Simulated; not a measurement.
# O6Bi2TeMg, a composed functional: a self-consistent calculation at fixed positions

Program: an electronic-structure code (development build), plane waves with its own PAW datasets. The cell is a known structure type with other elements put in, then strained and with its atoms displaced. It was generated, and needn't be a real material.

## Input

Lengths are in Å, energies in eV and positions fractional. Keys for the starting density, mixing and convergence are left out.

```yaml
crystal:
  lattice:
    - [0.013666, 4.009131, 3.9559]
    - [3.979484, -0.026465, 3.996031]
    - [4.014233, 4.084011, -0.061213]
  atoms:
    - { symbol: O, position: [0.758557, 0.271313, 0.265146] }
    - { symbol: O, position: [0.269697, 0.735735, 0.243889] }
    - { symbol: O, position: [0.246932, 0.744012, 0.749112] }
    - { symbol: O, position: [0.735705, 0.256029, 0.762837] }
    - { symbol: O, position: [0.256514, 0.238555, 0.748158] }
    - { symbol: O, position: [0.743761, 0.738711, 0.232687] }
    - { symbol: Bi, position: [0.242905, 0.229658, 0.243457] }
    - { symbol: Bi, position: [0.727126, 0.74479, 0.787967] }
    - { symbol: Te, position: [0.521032, 0.486092, 0.478936] }
    - { symbol: Mg, position: [0.025751, 0.986417, 0.985281] }
kpoints:
  mp_grid: { grid: [4, 4, 4], shift: [0.0, 0.0, 0.0] }
magnetization:
  spin_polarized: false
scf:
  occupations: { method: fermi_dirac }
  lower_state_search: "off"
hamiltonian:
  pseudopotentials: { kind: paw }
  xc:
    exchange: { pbe: { weight: 1.0, kappa: 0.818, mu: 0.1441 } }
    correlation: lda
basis:
  ecutwfc: 420
```

## Result

- Free energy: -37028.7231 eV per cell, -3702.8723 eV per atom (its zero depends on the PAW datasets)
- Energy extrapolated to zero smearing: -37028.6750 eV per cell
- Valence electrons: 92
- k-points at the start of the run: 36
- Spin: not polarised

Electrons near each atom are the smooth valence density's integral over a sphere (radii in Å: O 0.95, Bi 1.40, Te 1.40, Mg 1.40). The spheres may overlap, only waves up to 11 Å⁻¹ are summed, and the values aren't ionic charges.

| Atom | Electrons |
|---|---|
| O 1 | 5.92 |
| O 2 | 5.72 |
| O 3 | 5.67 |
| O 4 | 5.67 |
| O 5 | 5.69 |
| O 6 | 5.75 |
| Bi 7 | 12.52 |
| Bi 8 | 12.52 |
| Te 9 | 15.41 |
| Mg 10 | 9.88 |

Long-wave Fourier components of the smooth valence density, as its integral over the cell times exp(-iG·r), in electrons:

| h k l | d, Å | Re | Im |
|---|---|---|---|
| 0 0 1 | 4.705 | -0.10 | -0.99 |
| 0 1 0 | 4.652 | -4.35 | -0.23 |
| 1 1 1 | 4.612 | -9.29 | -1.00 |
| 1 0 0 | 4.591 | -6.01 | 0.08 |
| 1 0 1 | 4.059 | 9.41 | -0.09 |
| 1 1 0 | 4.006 | 9.65 | -5.88 |
| 0 1 1 | 3.990 | 9.38 | 6.56 |
| 0 1 -1 | 2.887 | 21.7 | 1.65 |
| 1 1 2 | 2.862 | 21.1 | 5.63 |
| 1 0 -1 | 2.834 | 20.5 | -0.97 |
| 1 -1 0 | 2.828 | 21.3 | -3.95 |
| 1 2 1 | 2.820 | 21.5 | 4.16 |
| 2 1 1 | 2.816 | 21.2 | -0.89 |
| 1 0 2 | 2.467 | -4.08 | -0.35 |

This state isn't known to be the ground state.
